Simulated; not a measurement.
# Sb3O4F3P, PBE: a self-consistent calculation at fixed positions

Program: an electronic-structure code (development build), plane waves with its own PAW datasets. The cell is a known structure type with other elements put in, then strained and with its atoms displaced. It was generated, and needn't be a real material.

## Input

Lengths are in Å, energies in eV and positions fractional. Keys for the starting density, mixing and convergence are left out.

```yaml
crystal:
  lattice:
    - [6.034708, 3.485698, 1.591232]
    - [-6.043155, 3.496751, 1.599074]
    - [0.005349, -6.986967, 1.605033]
  atoms:
    - { symbol: Sb, position: [0.640159, 0.645531, 0.250548] }
    - { symbol: Sb, position: [0.283871, 0.635753, 0.641077] }
    - { symbol: Sb, position: [0.639933, 0.280854, 0.62266] }
    - { symbol: O, position: [0.169479, 0.182708, 0.980502] }
    - { symbol: O, position: [0.966196, 0.165552, 0.175577] }
    - { symbol: O, position: [0.176418, 0.993922, 0.194911] }
    - { symbol: F, position: [0.350462, 0.495099, 0.820056] }
    - { symbol: F, position: [0.828965, 0.381911, 0.489973] }
    - { symbol: F, position: [0.505026, 0.851329, 0.38516] }
    - { symbol: O, position: [0.667829, 0.652725, 0.655032] }
    - { symbol: P, position: [0.987785, 0.994142, 0.986222] }
kpoints:
  mp_grid: { grid: [4, 4, 4], shift: [0.5, 0.0, 0.0] }
magnetization:
  spin_polarized: false
scf:
  occupations: { method: fermi_dirac }
  lower_state_search: "off"
hamiltonian:
  pseudopotentials: { kind: paw }
  xc: pbe
basis:
  ecutwfc: 420
```

## Result

- Free energy: -24900.0827 eV per cell, -2263.6439 eV per atom (its zero depends on the PAW datasets)
- Energy extrapolated to zero smearing: -24899.9859 eV per cell
- Valence electrons: 95
- k-points at the start of the run: 32
- Spin: not polarised

Electrons near each atom are the smooth valence density's integral over a sphere (radii in Å: Sb 1.40, O 0.95, F 0.96, P 1.39). The spheres may overlap, only waves up to 11 Å⁻¹ are summed, and the values aren't ionic charges.

| Atom | Electrons |
|---|---|
| Sb 1 | 12.77 |
| Sb 2 | 12.89 |
| Sb 3 | 12.87 |
| O 4 | 5.95 |
| O 5 | 5.90 |
| O 6 | 5.89 |
| F 7 | 6.74 |
| F 8 | 6.71 |
| F 9 | 6.68 |
| O 10 | 5.78 |
| P 11 | 10.16 |

Long-wave Fourier components of the smooth valence density, as its integral over the cell times exp(-iG·r), in electrons:

| h k l | d, Å | Re | Im |
|---|---|---|---|
| 0 1 -1 | 6.052 | 9.66 | 11.9 |
| 1 0 -1 | 6.042 | 8.15 | -7.98 |
| 1 -1 0 | 6.039 | 10.1 | 9.43 |
| 0 0 1 | 4.364 | -13.9 | 1.81 |
| 0 1 0 | 4.360 | -13.3 | 2.10 |
| 1 0 0 | 4.355 | -13.1 | 3.52 |
| 1 -1 -1 | 3.538 | 24.5 | 13.4 |
| 1 -1 1 | 3.536 | 21.9 | -9.47 |
| 1 1 -1 | 3.534 | 21.1 | -12.5 |
| 1 1 -2 | 3.493 | -6.36 | 23.4 |
| 1 -2 1 | 3.491 | -11.1 | 20.1 |
| 2 -1 -1 | 3.485 | -11.4 | -21.7 |
| 0 1 -2 | 3.056 | 10.5 | -18.9 |
| 1 0 -2 | 3.055 | 6.56 | 2.31 |

This state isn't known to be the ground state.
